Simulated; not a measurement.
# Cd2Ti2I6, r2SCAN: a self-consistent calculation at fixed positions

Program: an electronic-structure code (development build), plane waves with its own PAW datasets. The cell is a known structure type with other elements put in, then strained and with its atoms displaced. It was generated, and needn't be a real material.

## Input

Lengths are in Å, energies in eV and positions fractional. Keys for the starting density, mixing and convergence are left out.

```yaml
crystal:
  lattice:
    - [3.296441, -2.452598, -6.114019]
    - [0.031976, 4.061757, -6.068031]
    - [4.825812, 2.499669, 6.103043]
  atoms:
    - { symbol: Cd, position: [0.343255, 0.343132, 0.027465] }
    - { symbol: Cd, position: [0.658113, 0.659801, 0.971482] }
    - { symbol: Ti, position: [0.16039, 0.150418, 0.46514] }
    - { symbol: Ti, position: [0.85307, 0.851068, 0.542545] }
    - { symbol: I, position: [0.54141, 0.972604, 0.770853] }
    - { symbol: I, position: [0.260305, 0.543749, 0.768123] }
    - { symbol: I, position: [0.967348, 0.266439, 0.775096] }
    - { symbol: I, position: [0.46737, 0.022081, 0.230744] }
    - { symbol: I, position: [0.748668, 0.459958, 0.233612] }
    - { symbol: I, position: [0.026771, 0.747246, 0.2312] }
kpoints:
  mp_grid: { grid: [3, 3, 3], shift: [0.5, 0.0, 0.5] }
magnetization:
  spin_polarized: false
scf:
  occupations: { method: cold, width: 0.0817 }
  lower_state_search: "off"
hamiltonian:
  pseudopotentials: { kind: paw }
  xc: r2scan
basis:
  ecutwfc: 500
```

## Result

- Free energy: -66713.9784 eV per cell, -6671.3978 eV per atom (its zero depends on the PAW datasets)
- Energy extrapolated to zero smearing: -66713.9771 eV per cell
- Valence electrons: 166
- k-points at the start of the run: 14
- Spin: not polarised

Electrons near each atom are the smooth valence density's integral over a sphere (radii in Å: Cd 1.40, Ti 1.40, I 1.40). The spheres may overlap, only waves up to 11 Å⁻¹ are summed, and the values aren't ionic charges.

| Atom | Electrons |
|---|---|
| Cd 1 | 18.81 |
| Cd 2 | 18.84 |
| Ti 3 | 10.50 |
| Ti 4 | 10.51 |
| I 5 | 15.18 |
| I 6 | 15.17 |
| I 7 | 15.17 |
| I 8 | 15.18 |
| I 9 | 15.17 |
| I 10 | 15.17 |

Long-wave Fourier components of the smooth valence density, as its integral over the cell times exp(-iG·r), in electrons:

| h k l | d, Å | Re | Im |
|---|---|---|---|
| 0 0 1 | 6.972 | 26.6 | 0.48 |
| 1 1 -1 | 6.094 | -9.54 | -0.77 |
| 1 0 0 | 6.061 | -8.67 | 0.94 |
| 0 1 0 | 6.041 | -8.39 | 1.01 |
| 1 0 -1 | 5.452 | -37.0 | 1.15 |
| 1 1 0 | 5.431 | -36.8 | 0.39 |
| 0 1 -1 | 5.377 | -36.9 | 0.81 |
| 1 1 -2 | 4.046 | -21.8 | 0.32 |
| 0 1 1 | 4.037 | -20.2 | -0.88 |
| 1 0 1 | 4.018 | -19.9 | 0.35 |
| 2 1 -1 | 3.683 | 16.0 | -1.54 |
| 1 2 -1 | 3.651 | 16.1 | -0.10 |
| 1 -1 0 | 3.643 | 14.0 | 0.21 |
| 1 0 -2 | 3.509 | -6.36 | -1.43 |

This state isn't known to be the ground state.
